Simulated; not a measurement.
# Tb4Pt4Ga4, PBE: a self-consistent calculation at fixed positions

Program: an electronic-structure code (development build), plane waves with its own PAW datasets. The cell is strained, with displaced atoms. It was generated, and needn't be a real material.

## Input

Lengths are in Å, energies in eV and positions fractional. Keys for the starting density, mixing and convergence are left out.

```yaml
crystal:
  lattice:
    - [6.652481, -0.083864, 0.027949]
    - [-0.053567, 4.390969, -0.118647]
    - [0.030928, -0.205549, 7.824422]
  atoms:
    - { symbol: Tb, position: [0.980221, 0.241683, 0.722707] }
    - { symbol: Tb, position: [0.516445, 0.694324, 0.205328] }
    - { symbol: Tb, position: [0.461112, 0.235816, 0.808455] }
    - { symbol: Tb, position: [0.998886, 0.74926, 0.304775] }
    - { symbol: Pt, position: [0.229548, 0.242768, 0.12237] }
    - { symbol: Pt, position: [0.346744, 0.794169, 0.587942] }
    - { symbol: Pt, position: [0.730716, 0.204002, 0.379116] }
    - { symbol: Pt, position: [0.772605, 0.785144, 0.911589] }
    - { symbol: Ga, position: [0.342086, 0.261123, 0.413232] }
    - { symbol: Ga, position: [0.138651, 0.799045, 0.900589] }
    - { symbol: Ga, position: [0.829323, 0.196397, 0.104872] }
    - { symbol: Ga, position: [0.698855, 0.721688, 0.602978] }
kpoints:
  mp_grid: { grid: [3, 4, 3], shift: [0.5, 0.5, 0.0] }
magnetization:
  spin_polarized: false
scf:
  occupations: { method: fermi_dirac }
  lower_state_search: "off"
hamiltonian:
  pseudopotentials: { kind: paw }
  xc: pbe
basis:
  ecutwfc: 420
```

## Result

- Free energy: -104988.4130 eV per cell, -8749.0344 eV per atom (its zero depends on the PAW datasets)
- Energy extrapolated to zero smearing: -104986.8398 eV per cell
- Valence electrons: 200
- k-points at the start of the run: 18
- Spin: not polarised

Electrons near each atom are the smooth valence density's integral over a sphere (radii in Å: Tb 1.40, Pt 1.40, Ga 1.40). The spheres may overlap, only waves up to 11 Å⁻¹ are summed, and the values aren't ionic charges.

| Atom | Electrons |
|---|---|
| Tb 1 | 17.00 |
| Tb 2 | 17.05 |
| Tb 3 | 17.02 |
| Tb 4 | 16.99 |
| Pt 5 | 17.17 |
| Pt 6 | 17.18 |
| Pt 7 | 17.25 |
| Pt 8 | 17.27 |
| Ga 9 | 12.39 |
| Ga 10 | 12.28 |
| Ga 11 | 12.68 |
| Ga 12 | 12.38 |

Long-wave Fourier components of the smooth valence density, as its integral over the cell times exp(-iG·r), in electrons:

| h k l | d, Å | Re | Im |
|---|---|---|---|
| 0 0 1 | 7.816 | 1.48 | -4.54 |
| 1 0 0 | 6.651 | -3.30 | 5.29 |
| 1 0 1 | 5.083 | 14.0 | 0.58 |
| 1 0 -1 | 5.047 | 10.8 | 0.80 |
| 0 1 0 | 4.385 | 12.8 | -1.12 |
| 0 1 -1 | 3.914 | 6.10 | -8.85 |
| 0 0 2 | 3.908 | -19.4 | 5.12 |
| 0 1 1 | 3.741 | 0.65 | 3.00 |
| 1 -1 0 | 3.703 | 14.5 | 2.66 |
| 1 1 0 | 3.621 | -1.31 | 0.88 |
| 1 -1 1 | 3.412 | 19.2 | -2.45 |
| 1 0 2 | 3.380 | -13.3 | 5.95 |
| 1 0 -2 | 3.359 | 4.52 | -7.43 |
| 1 1 -1 | 3.336 | -13.6 | 13.3 |

This state isn't known to be the ground state.
